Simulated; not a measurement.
# NGeCa3, a composed functional: a self-consistent calculation at fixed positions

Program: an electronic-structure code (development build), plane waves with its own PAW datasets. The cell is strained, with displaced atoms. It was generated, and needn't be a real material.

## Input

Lengths are in Å, energies in eV and positions fractional. Keys for the starting density, mixing and convergence are left out.

```yaml
crystal:
  lattice:
    - [4.74913, -0.003897, -0.002696]
    - [-0.003897, 4.745475, 0.002827]
    - [-0.002696, 0.002827, 4.766009]
  atoms:
    - { symbol: "N", position: [0.518446, 0.452707, 0.503045] }
    - { symbol: Ge, position: [0.967843, 0.005835, 0.016518] }
    - { symbol: Ca, position: [0.996528, 0.516006, 0.511944] }
    - { symbol: Ca, position: [0.493414, 0.020388, 0.535338] }
    - { symbol: Ca, position: [0.502811, 0.50881, 0.024712] }
kpoints:
  mp_grid: { grid: [3, 3, 2], shift: [0, 0, 0] }
magnetization:
  spin_polarized: false
scf:
  occupations: { method: fermi_dirac }
hamiltonian:
  pseudopotentials: { kind: paw }
  xc: { exchange: pbe, correlation: pbe, exx: { coeff: 0.092 } }
basis:
  ecutwfc: 420
```

## Result

The hybrid ran on the mesh above. Its free energy and density were then corrected to a 4×4×4 mesh, by adding the change that a PBE run showed between the two meshes.

- Free energy: -10134.0835 eV per cell, -2026.8167 eV per atom (its zero depends on the PAW datasets)
- Valence electrons: 49
- k-points at the start of the run: 10
- Spin: not polarised

Electrons near each atom are the smooth valence density's integral over a sphere (radii in Å: N 1.02, Ge 1.40, Ca 1.40). The spheres may overlap, only waves up to 11 Å⁻¹ are summed, and the values aren't ionic charges.

| Atom | Electrons |
|---|---|
| N 1 | 4.85 |
| Ge 2 | 12.81 |
| Ca 3 | 8.57 |
| Ca 4 | 8.74 |
| Ca 5 | 8.58 |

Long-wave Fourier components of the smooth valence density, as its integral over the cell times exp(-iG·r), in electrons:

| h k l | d, Å | Re | Im |
|---|---|---|---|
| 0 0 1 | 4.766 | -0.17 | -0.09 |
| 1 0 0 | 4.749 | -0.43 | 2.93 |
| 0 1 0 | 4.745 | 0.01 | -1.59 |
| 1 0 -1 | 3.366 | 7.53 | 2.89 |
| 0 1 1 | 3.365 | 8.27 | 1.97 |
| 1 0 1 | 3.362 | 8.05 | 0.76 |
| 0 1 -1 | 3.361 | 7.93 | 0.58 |
| 1 -1 0 | 3.360 | 7.61 | -0.70 |
| 1 1 0 | 3.354 | 7.90 | 2.98 |
| 1 -1 -1 | 2.748 | 20.6 | 8.34 |
| 1 -1 1 | 2.744 | 21.6 | 1.95 |
| 1 1 1 | 2.743 | 21.1 | -3.52 |
| 1 1 -1 | 2.743 | 21.1 | 2.89 |
| 0 0 2 | 2.383 | 23.7 | -5.79 |

This state isn't known to be the ground state.
